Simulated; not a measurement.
# LaTl, PBE: a self-consistent calculation at fixed positions

Program: an electronic-structure code (development build), plane waves with its own PAW datasets. The cell is a known structure type with other elements put in, then strained and with its atoms displaced. It was generated, and needn't be a real material.

## Input

Lengths are in Å, energies in eV and positions fractional. Keys for the starting density, mixing and convergence are left out.

```yaml
crystal:
  lattice:
    - [0.015317, 3.24546, 3.259752]
    - [3.262081, 0.016281, 3.258788]
    - [3.270943, 3.253359, 0.007419]
  atoms:
    - { symbol: La, position: [0.99187, 0.96672, 0.013055] }
    - { symbol: Tl, position: [0.536637, 0.470086, 0.540674] }
kpoints:
  mp_grid: { grid: [5, 5, 5], shift: [0.0, 0.5, 0.0] }
magnetization:
  spin_polarized: false
scf:
  occupations: { method: fermi_dirac }
  lower_state_search: "off"
hamiltonian:
  pseudopotentials: { kind: paw }
  xc: pbe
basis:
  ecutwfc: 420
```

## Result

- Free energy: -17694.3983 eV per cell, -8847.1991 eV per atom (its zero depends on the PAW datasets)
- Energy extrapolated to zero smearing: -17694.3398 eV per cell
- Valence electrons: 24
- k-points at the start of the run: 63
- Spin: not polarised

Electrons near each atom are the smooth valence density's integral over a sphere (radii in Å: La 1.40, Tl 1.40). The spheres may overlap, only waves up to 11 Å⁻¹ are summed, and the values aren't ionic charges.

| Atom | Electrons |
|---|---|
| La 1 | 8.20 |
| Tl 2 | 11.44 |

Long-wave Fourier components of the smooth valence density, as its integral over the cell times exp(-iG·r), in electrons:

| h k l | d, Å | Re | Im |
|---|---|---|---|
| 1 1 1 | 3.770 | -2.74 | 3.51 |
| 0 0 1 | 3.759 | -2.77 | 1.71 |
| 1 0 0 | 3.746 | -2.81 | 2.23 |
| 0 1 0 | 3.745 | -3.01 | -0.46 |
| 0 1 1 | 3.259 | 11.9 | 0.05 |
| 1 1 0 | 3.256 | 11.8 | 0.81 |
| 1 0 1 | 3.241 | 11.0 | -3.65 |
| 1 1 2 | 2.307 | 6.39 | -2.30 |
| 1 2 1 | 2.305 | 6.92 | 0.35 |
| 1 0 -1 | 2.301 | 7.07 | 0.43 |
| 2 1 1 | 2.300 | 6.37 | -1.89 |
| 0 1 -1 | 2.294 | 6.50 | 2.71 |
| 1 -1 0 | 2.290 | 6.59 | -2.29 |
| 1 2 2 | 1.970 | -2.08 | 1.74 |

This state isn't known to be the ground state.
